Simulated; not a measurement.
# Pb2O7N2F2, LDA: a self-consistent calculation at fixed positions

Program: an electronic-structure code (development build), plane waves with its own PAW datasets. The cell is strained, with displaced atoms. It was generated, and needn't be a real material.

## Input

Lengths are in Å, energies in eV and positions fractional. Keys for the starting density, mixing and convergence are left out.

```yaml
crystal:
  lattice:
    - [-5.20861, -0.013369, 0.001023]
    - [-0.000971, 0.006404, 4.923438]
    - [0.01898, 7.57621, 2.471542]
  atoms:
    - { symbol: Pb, position: [0.991117, 0.125233, 0.763646] }
    - { symbol: Pb, position: [0.984666, 0.888616, 0.241674] }
    - { symbol: O, position: [0.488558, 0.272925, 0.780132] }
    - { symbol: O, position: [0.475941, 0.05978, 0.227404] }
    - { symbol: O, position: [0.271373, 0.675682, 0.628339] }
    - { symbol: O, position: [0.713677, 0.31757, 0.38156] }
    - { symbol: O, position: [0.689839, 0.683567, 0.625336] }
    - { symbol: O, position: [0.290998, 0.329018, 0.366504] }
    - { symbol: "N", position: [0.510044, 0.558498, 0.652797] }
    - { symbol: "N", position: [0.481995, 0.226184, 0.313177] }
    - { symbol: F, position: [0.762481, 0.788042, 0.992628] }
    - { symbol: F, position: [0.222739, 0.769636, 0.99098] }
    - { symbol: O, position: [0.009447, 0.27187, 0.005246] }
kpoints:
  mp_grid: { grid: [4, 4, 3], shift: [0.5, 0.5, 0.0] }
magnetization:
  spin_polarized: false
scf:
  occupations: { method: gaussian, width: 0.2522 }
  lower_state_search: "off"
hamiltonian:
  pseudopotentials: { kind: paw }
  xc: lda
basis:
  ecutwfc: 420
```

## Result

- Free energy: -29408.9586 eV per cell, -2262.2276 eV per atom (its zero depends on the PAW datasets)
- Energy extrapolated to zero smearing: -29408.7745 eV per cell
- Valence electrons: 94
- k-points at the start of the run: 24
- Spin: not polarised

Electrons near each atom are the smooth valence density's integral over a sphere (radii in Å: Pb 1.40, O 0.95, N 1.02, F 0.96). The spheres may overlap, only waves up to 11 Å⁻¹ are summed, and the values aren't ionic charges.

| Atom | Electrons |
|---|---|
| Pb 1 | 11.79 |
| Pb 2 | 11.78 |
| O 3 | 5.53 |
| O 4 | 5.96 |
| O 5 | 5.70 |
| O 6 | 5.56 |
| O 7 | 6.25 |
| O 8 | 5.89 |
| N 9 | 6.52 |
| N 10 | 6.34 |
| F 11 | 6.56 |
| F 12 | 6.53 |
| O 13 | 5.35 |

Long-wave Fourier components of the smooth valence density, as its integral over the cell times exp(-iG·r), in electrons:

| h k l | d, Å | Re | Im |
|---|---|---|---|
| 0 0 1 | 7.573 | 2.66 | 0.05 |
| 1 0 0 | 5.209 | 4.54 | -0.35 |
| 0 1 1 | 4.686 | 9.49 | -2.97 |
| 0 1 0 | 4.679 | 8.52 | -2.98 |
| 1 0 -1 | 4.302 | 13.8 | -0.59 |
| 1 0 1 | 4.281 | 12.9 | -0.31 |
| 0 0 2 | 3.787 | -14.0 | 1.17 |
| 0 1 2 | 3.529 | 8.05 | 17.2 |
| 0 1 -1 | 3.520 | 12.5 | 14.3 |
| 1 -1 -1 | 3.486 | 13.0 | -2.49 |
| 1 1 0 | 3.484 | 11.8 | 5.91 |
| 1 1 1 | 3.482 | 11.1 | 6.51 |
| 1 -1 0 | 3.477 | 13.9 | -2.99 |
| 1 0 -2 | 3.070 | 2.03 | 0.00 |

This state isn't known to be the ground state.
